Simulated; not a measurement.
# KF3Co, r2SCANh: a self-consistent calculation at fixed positions

Program: an electronic-structure code (development build), plane waves with its own PAW datasets. The cell is strained, with displaced atoms. It was generated, and needn't be a real material.

## Input

Lengths are in Å, energies in eV and positions fractional. Keys for the starting density, mixing and convergence are left out.

```yaml
crystal:
  lattice:
    - [3.943799, 0.020034, -0.069204]
    - [0.020034, 3.894522, -0.049762]
    - [-0.069204, -0.049762, 3.982038]
  atoms:
    - { symbol: K, position: [0.012484, 0.99881, 0.989253] }
    - { symbol: F, position: [0.002517, 0.491526, 0.514099] }
    - { symbol: F, position: [0.507312, 0.994806, 0.494021] }
    - { symbol: F, position: [0.506042, 0.510015, 0.999681] }
    - { symbol: Co, position: [0.502036, 0.495095, 0.504793], spin: 3.0 }
kpoints:
  mp_grid: { grid: [3, 3, 3], shift: [0, 0, 0] }
magnetization:
  spin_polarized: true
scf:
  occupations: { method: cold, width: 0.0298 }
hamiltonian:
  pseudopotentials: { kind: paw }
  xc: r2scanh
basis:
  ecutwfc: 500
```

## Result

The hybrid ran on the mesh above. Its free energy and density were then corrected to a 5×5×5 mesh, by adding the change that an r2SCAN run showed between the two meshes.

- Free energy: -9106.4542 eV per cell, -1821.2908 eV per atom (its zero depends on the PAW datasets)
- Valence electrons: 47
- k-points at the start of the run: 14
- Spin: collinear
- Total spin moment of the cell: about 3.0 μB

Electrons near each atom are the smooth valence density's integral over a sphere (radii in Å: K 1.40, F 0.96, Co 1.39). The spheres may overlap, only waves up to 11 Å⁻¹ are summed, and the values aren't ionic charges. The spin moments are the program's own, from other spheres that don't overlap.

| Atom | Electrons | Spin moment, μB |
|---|---|---|
| K 1 | 7.86 | 0.00 |
| F 2 | 6.81 | 0.07 |
| F 3 | 6.81 | 0.07 |
| F 4 | 6.80 | 0.07 |
| Co 5 | 16.88 | 2.61 |

Long-wave Fourier components of the smooth valence density, as its integral over the cell times exp(-iG·r), in electrons:

| h k l | d, Å | Re | Im |
|---|---|---|---|
| 0 0 1 | 3.979 | -13.8 | 1.17 |
| 1 0 0 | 3.942 | -13.8 | 0.11 |
| 0 1 0 | 3.893 | -13.8 | -0.12 |
| 1 0 -1 | 2.850 | 11.5 | -1.11 |
| 0 1 -1 | 2.818 | 11.4 | 1.59 |
| 1 1 0 | 2.783 | 11.3 | -0.78 |
| 1 -1 0 | 2.757 | 11.3 | -0.01 |
| 1 0 1 | 2.753 | 11.3 | 0.13 |
| 0 1 1 | 2.749 | 11.2 | 0.12 |
| 1 1 -1 | 2.328 | 6.89 | -1.18 |
| 1 -1 -1 | 2.273 | 6.66 | -0.75 |
| 1 -1 1 | 2.259 | 6.59 | -0.06 |
| 1 1 1 | 2.237 | 6.53 | -0.45 |
| 0 0 2 | 1.990 | 24.4 | -0.58 |

This state isn't known to be the ground state. A hybrid can settle in a wrong state on a partly filled d or f shell, so these values are doubtful.
